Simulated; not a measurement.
# S8Cu4Cd2Ge2, r2SCAN: a self-consistent calculation at fixed positions

Program: an electronic-structure code (development build), plane waves with its own PAW datasets. The cell is a slab in vacuum. It was generated, and needn't be a real material.

## Input

Lengths are in Å, energies in eV and positions fractional. Keys for the starting density, mixing and convergence are left out.

```yaml
crystal:
  lattice:
    - [6.562931, 0.0, 0.0]
    - [-0.093251, -7.687822, 0.0]
    - [0.0, 0.0, 19.007276]
  atoms:
    - { symbol: S, position: [0.339993, 0.228735, 0.224835] }
    - { symbol: S, position: [0.655407, 0.279609, 0.061119] }
    - { symbol: S, position: [0.339868, 0.785472, 0.22509] }
    - { symbol: S, position: [0.660932, 0.726264, 0.062258] }
    - { symbol: S, position: [0.19763, 0.998066, 0.055726] }
    - { symbol: S, position: [0.802633, 0.50517, 0.21848] }
    - { symbol: Cu, position: [0.322993, 0.256282, 0.106729] }
    - { symbol: Cu, position: [0.664318, 0.246043, 0.271636] }
    - { symbol: Cu, position: [0.322837, 0.748032, 0.106176] }
    - { symbol: Cu, position: [0.676958, 0.752117, 0.269431] }
    - { symbol: S, position: [0.843605, 0.012312, 0.236914] }
    - { symbol: S, position: [0.147828, 0.504734, 0.07412] }
    - { symbol: Cd, position: [0.842609, 0.994476, 0.106007] }
    - { symbol: Cd, position: [0.141434, 0.503578, 0.266833] }
    - { symbol: Ge, position: [0.164818, 0.011626, 0.265501] }
    - { symbol: Ge, position: [0.824659, 0.503682, 0.102698] }
kpoints:
  mp_grid: { grid: [3, 3, 1], shift: [0.5, 0.0, 0.0] }
magnetization:
  spin_polarized: false
scf:
  occupations: { method: fermi_dirac }
  lower_state_search: "off"
hamiltonian:
  pseudopotentials: { kind: paw }
  xc: r2scan
basis:
  ecutwfc: 500
```

## Result

- Free energy: -58916.4545 eV per cell, -3682.2784 eV per atom (its zero depends on the PAW datasets)
- Energy extrapolated to zero smearing: -58916.3479 eV per cell
- Valence electrons: 192
- k-points at the start of the run: 5
- Spin: not polarised

Electrons near each atom are the smooth valence density's integral over a sphere (radii in Å: S 1.32, Cu 1.40, Cd 1.40, Ge 1.40). The spheres may overlap, only waves up to 11 Å⁻¹ are summed, and the values aren't ionic charges.

| Atom | Electrons |
|---|---|
| S 1 | 5.50 |
| S 2 | 5.37 |
| S 3 | 5.42 |
| S 4 | 5.41 |
| S 5 | 5.27 |
| S 6 | 5.54 |
| Cu 7 | 18.66 |
| Cu 8 | 18.50 |
| Cu 9 | 18.70 |
| Cu 10 | 18.45 |
| S 11 | 5.53 |
| S 12 | 5.43 |
| Cd 13 | 18.76 |
| Cd 14 | 18.66 |
| Ge 15 | 13.32 |
| Ge 16 | 13.53 |

Long-wave Fourier components of the smooth valence density, as its integral over the cell times exp(-iG·r), in electrons:

| h k l | d, Å | Re | Im |
|---|---|---|---|
| 0 0 1 | 19.007 | 73.2 | -147 |
| 0 0 2 | 9.504 | -56.0 | -73.4 |
| 0 1 0 | 7.688 | 0.05 | 0.37 |
| 0 1 1 | 7.127 | 2.20 | 2.20 |
| 0 1 -1 | 7.127 | 2.44 | 0.33 |
| 1 0 0 | 6.562 | -1.05 | 0.78 |
| 0 0 3 | 6.336 | -5.50 | 1.31 |
| 1 0 1 | 6.203 | 1.96 | -5.52 |
| 1 0 -1 | 6.203 | -3.43 | -6.50 |
| 0 1 2 | 5.977 | 4.43 | -1.92 |
| 0 1 -2 | 5.977 | 1.22 | 4.12 |
| 1 0 2 | 5.400 | -9.54 | -6.77 |
| 1 0 -2 | 5.400 | 8.55 | -7.73 |
| 1 -1 0 | 5.021 | 0.92 | 2.48 |

This state isn't known to be the ground state.
